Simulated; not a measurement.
# La2Ni2W4, a composed functional: a self-consistent calculation at fixed positions

Program: an electronic-structure code (development build), plane waves with its own PAW datasets. The cell is a known structure type with other elements put in, then strained and with its atoms displaced. It was generated, and needn't be a real material.

## Input

Lengths are in Å, energies in eV and positions fractional. Keys for the starting density, mixing and convergence are left out.

```yaml
crystal:
  lattice:
    - [4.188595, 0.005882, -0.000584]
    - [2.087128, -5.113027, 0.003781]
    - [0.001156, 0.00661, -8.311309]
  atoms:
    - { symbol: La, position: [0.422342, 0.11714, 0.748522] }
    - { symbol: La, position: [0.549955, 0.865163, 0.247764] }
    - { symbol: Ni, position: [0.727694, 0.554466, 0.75802] }
    - { symbol: Ni, position: [0.267915, 0.443066, 0.233392] }
    - { symbol: W, position: [0.144754, 0.703853, 0.947446] }
    - { symbol: W, position: [0.820298, 0.33733, 0.445767] }
    - { symbol: W, position: [0.836385, 0.337603, 0.048086] }
    - { symbol: W, position: [0.13965, 0.689616, 0.55951] }
kpoints:
  mp_grid: { grid: [3, 2, 1], shift: [0, 0, 0] }
magnetization:
  spin_polarized: false
scf:
  occupations: { method: fermi_dirac, width: 0.0366 }
hamiltonian:
  pseudopotentials: { kind: paw }
  xc: { preset: r2scan0, exx: 0.336 }
basis:
  ecutwfc: 500
```

## Result

The hybrid ran on the mesh above. Its free energy and density were then corrected to a 5×4×2 mesh, by adding the change that an r2SCAN run showed between the two meshes.

- Free energy: -65769.6117 eV per cell, -8221.2015 eV per atom (its zero depends on the PAW datasets)
- Valence electrons: 114
- k-points at the start of the run: 4
- Spin: not polarised

Electrons near each atom are the smooth valence density's integral over a sphere (radii in Å: La 1.40, Ni 1.38, W 1.40). The spheres may overlap, only waves up to 11 Å⁻¹ are summed, and the values aren't ionic charges.

| Atom | Electrons |
|---|---|
| La 1 | 8.15 |
| La 2 | 8.17 |
| Ni 3 | 17.85 |
| Ni 4 | 17.83 |
| W 5 | 12.07 |
| W 6 | 11.99 |
| W 7 | 12.09 |
| W 8 | 12.02 |

Long-wave Fourier components of the smooth valence density, as its integral over the cell times exp(-iG·r), in electrons:

| h k l | d, Å | Re | Im |
|---|---|---|---|
| 0 0 1 | 8.311 | 3.06 | 0.81 |
| 0 1 0 | 5.116 | -39.0 | 2.39 |
| 0 1 -1 | 4.360 | 11.9 | -1.28 |
| 0 1 1 | 4.354 | -15.0 | 1.53 |
| 0 0 2 | 4.156 | -12.4 | -1.99 |
| 1 0 0 | 3.880 | 6.10 | 0.90 |
| 1 1 0 | 3.873 | 1.97 | -1.93 |
| 1 0 1 | 3.517 | -15.3 | -0.17 |
| 1 0 -1 | 3.515 | 16.1 | -2.42 |
| 1 1 -1 | 3.511 | -15.4 | -0.66 |
| 1 1 1 | 3.510 | 14.8 | 0.25 |
| 0 1 -2 | 3.228 | 10.2 | -1.24 |
| 0 1 2 | 3.223 | 8.70 | 2.01 |
| 1 0 2 | 2.837 | 16.4 | 1.58 |

This state isn't known to be the ground state.
